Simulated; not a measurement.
# Sr2N4C2, r2SCAN: a self-consistent calculation at fixed positions

Program: an electronic-structure code (development build), plane waves with its own PAW datasets. The cell is strained, with displaced atoms. It was generated, and needn't be a real material.

## Input

Lengths are in Å, energies in eV and positions fractional. Keys for the starting density, mixing and convergence are left out.

```yaml
crystal:
  lattice:
    - [5.931347, 3.343951, -0.068178]
    - [-2.096812, 3.551272, -0.062066]
    - [-2.040816, 1.125725, 5.07315]
  atoms:
    - { symbol: Sr, position: [0.256123, 0.271011, 0.494833] }
    - { symbol: Sr, position: [0.738189, 0.770619, 0.521363] }
    - { symbol: "N", position: [0.040608, 0.877217, 0.262805] }
    - { symbol: "N", position: [0.550073, 0.360731, 0.23319] }
    - { symbol: "N", position: [0.434198, 0.645775, 0.759084] }
    - { symbol: "N", position: [0.966499, 0.128528, 0.739683] }
    - { symbol: C, position: [0.013188, 0.979415, 0.002664] }
    - { symbol: C, position: [0.493388, 0.493574, 0.016688] }
kpoints:
  mp_grid: { grid: [3, 5, 4], shift: [0.0, 0.5, 0.5] }
magnetization:
  spin_polarized: false
scf:
  occupations: { method: fermi_dirac }
  lower_state_search: "off"
hamiltonian:
  pseudopotentials: { kind: paw }
  xc: r2scan
basis:
  ecutwfc: 500
```

## Result

- Free energy: -9158.8448 eV per cell, -1144.8556 eV per atom (its zero depends on the PAW datasets)
- Energy extrapolated to zero smearing: -9158.8448 eV per cell
- Valence electrons: 48
- k-points at the start of the run: 30
- Spin: not polarised

Electrons near each atom are the smooth valence density's integral over a sphere (radii in Å: Sr 1.40, N 1.02, C 1.06). The spheres may overlap, only waves up to 11 Å⁻¹ are summed, and the values aren't ionic charges.

| Atom | Electrons |
|---|---|
| Sr 1 | 8.04 |
| Sr 2 | 8.02 |
| N 3 | 5.10 |
| N 4 | 5.60 |
| N 5 | 5.18 |
| N 6 | 5.10 |
| C 7 | 4.54 |
| C 8 | 5.38 |

Long-wave Fourier components of the smooth valence density, as the integral over the cell of the density times exp(-iG·r), in electrons:

| h k l | d, Å | Re | Im |
|---|---|---|---|
| 1 0 0 | 6.615 | -0.53 | -1.15 |
| 0 0 1 | 5.090 | -8.14 | 0.49 |
| 1 0 -1 | 4.593 | -0.56 | -0.52 |
| 0 1 0 | 3.862 | 0.57 | 0.24 |
| 0 1 1 | 3.780 | -2.46 | 0.47 |
| 1 0 1 | 3.640 | -0.42 | 0.14 |
| 1 -1 -1 | 3.453 | 8.23 | -1.95 |
| 1 1 0 | 3.433 | 7.43 | 1.47 |
| 2 0 0 | 3.308 | 6.66 | -0.32 |
| 1 -1 0 | 3.245 | 20.7 | 1.17 |
| 1 1 1 | 3.134 | 21.6 | -1.52 |
| 2 0 -1 | 3.132 | 21.9 | 1.21 |
| 0 1 -1 | 2.660 | 0.59 | -0.28 |
| 2 -1 -1 | 2.640 | 0.93 | -1.10 |

This state isn't known to be the ground state.
